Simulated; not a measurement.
# BiCl2, r2SCAN: a self-consistent calculation at fixed positions

Program: an electronic-structure code (development build), plane waves with its own PAW datasets. The system is an isolated atom, molecule or cluster in a periodic box.

## Input

Lengths are in Å, energies in eV and positions fractional. Keys for the starting density, mixing and convergence are left out.

```yaml
crystal:
  lattice:
    - [15.70369, 0.0, 0.0]
    - [0.0, 15.70369, 0.0]
    - [0.0, 0.0, 15.70369]
  atoms:
    - { symbol: Bi, position: [0.5, 0.5, 0.5] }
    - { symbol: Cl, position: [0.5, 0.5, 0.65018016] }
    - { symbol: Cl, position: [0.5, 0.5, 0.34981984] }
kpoints:
  mp_grid: { grid: [1, 1, 1], shift: [0.0, 0.0, 0.0] }
magnetization:
  spin_polarized: false
scf:
  occupations: { method: fermi_dirac, width: 0.0406 }
  lower_state_search: "off"
hamiltonian:
  pseudopotentials: { kind: paw }
  xc: r2scan
basis:
  ecutwfc: 500
```

## Result

- Free energy: -14577.5425 eV per cell, -4859.1808 eV per atom (its zero depends on the PAW datasets)
- Energy extrapolated to zero smearing: -14577.4969 eV per cell
- Valence electrons: 29
- k-points at the start of the run: 1
- Spin: not polarised

Electrons near each atom are the smooth valence density's integral over a sphere (radii in Å: Bi 1.40, Cl 1.28). The spheres may overlap, only waves up to 11 Å⁻¹ are summed, and the values aren't ionic charges.

| Atom | Electrons |
|---|---|
| Bi 1 | 12.79 |
| Cl 2 | 6.25 |
| Cl 3 | 6.25 |

Long-wave Fourier components of the smooth valence density, as its integral over the cell times exp(-iG·r), in electrons:

| h k l | d, Å | Re | Im |
|---|---|---|---|
| 0 0 1 | 15.704 | -22.4 | 0.00 |
| 0 1 0 | 15.704 | -28.2 | 0.00 |
| 1 0 0 | 15.704 | -28.2 | 0.00 |
| 0 1 1 | 11.104 | 21.8 | 0.00 |
| 0 1 -1 | 11.104 | 21.8 | 0.00 |
| 1 0 1 | 11.104 | 21.8 | 0.00 |
| 1 0 -1 | 11.104 | 21.8 | 0.00 |
| 1 1 0 | 11.104 | 27.5 | 0.00 |
| 1 -1 0 | 11.104 | 27.5 | 0.00 |
| 1 1 1 | 9.066 | -21.2 | 0.00 |
| 1 1 -1 | 9.066 | -21.2 | 0.00 |
| 1 -1 1 | 9.066 | -21.2 | 0.00 |
| 1 -1 -1 | 9.066 | -21.2 | 0.00 |
| 0 0 2 | 7.852 | 8.96 | 0.00 |

This state isn't known to be the ground state.
